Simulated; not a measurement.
# YbBi, HSE06: a self-consistent calculation at fixed positions

Program: an electronic-structure code (development build), plane waves with its own PAW datasets. The cell is a known structure type with other elements put in, at an estimated volume. It was generated, and needn't be a real material.

## Input

Lengths are in Å, energies in eV and positions fractional. Keys for the starting density, mixing and convergence are left out.

```yaml
crystal:
  lattice:
    - [3.952635, 0.0, 0.0]
    - [0.0, 3.952635, 0.0]
    - [0.0, 0.0, 3.952635]
  atoms:
    - { symbol: Yb, position: [0.5, 0.5, 0.5] }
    - { symbol: Bi, position: [0.0, 0.0, 0.0] }
kpoints:
  mp_grid: { grid: [3, 3, 3], shift: [0, 0, 0] }
magnetization:
  spin_polarized: false
scf:
  occupations: { method: fermi_dirac, width: 0.0421 }
hamiltonian:
  pseudopotentials: { kind: paw }
  xc: hse06
basis:
  ecutwfc: 420
```

## Result

The hybrid ran on the mesh above. Its free energy and density were then corrected to a 5×5×5 mesh, by adding the change that a PBE run showed between the two meshes.

- Free energy: -26195.5757 eV per cell, -13097.7879 eV per atom (its zero depends on the PAW datasets)
- Valence electrons: 39
- k-points at the start of the run: 4
- Spin: not polarised

Electrons near each atom are the smooth valence density's integral over a sphere (radii in Å: Yb 1.40, Bi 1.40). The spheres may overlap, only waves up to 11 Å⁻¹ are summed, and the values aren't ionic charges.

| Atom | Electrons |
|---|---|
| Yb 1 | 22.01 |
| Bi 2 | 12.91 |

Long-wave Fourier components of the smooth valence density, as its integral over the cell times exp(-iG·r), in electrons:

| h k l | d, Å | Re | Im |
|---|---|---|---|
| 0 0 1 | 3.953 | -8.66 | 0.00 |
| 0 1 0 | 3.953 | -8.66 | 0.00 |
| 1 0 0 | 3.953 | -8.66 | 0.00 |
| 0 1 1 | 2.795 | 23.1 | 0.00 |
| 0 1 -1 | 2.795 | 23.1 | 0.00 |
| 1 0 1 | 2.795 | 23.1 | 0.00 |
| 1 0 -1 | 2.795 | 23.1 | 0.00 |
| 1 1 0 | 2.795 | 23.1 | 0.00 |
| 1 -1 0 | 2.795 | 23.1 | 0.00 |
| 1 1 1 | 2.282 | -8.28 | 0.00 |
| 1 1 -1 | 2.282 | -8.28 | 0.00 |
| 1 -1 1 | 2.282 | -8.28 | 0.00 |
| 1 -1 -1 | 2.282 | -8.28 | 0.00 |
| 0 0 2 | 1.976 | 16.1 | 0.00 |

This state isn't known to be the ground state.
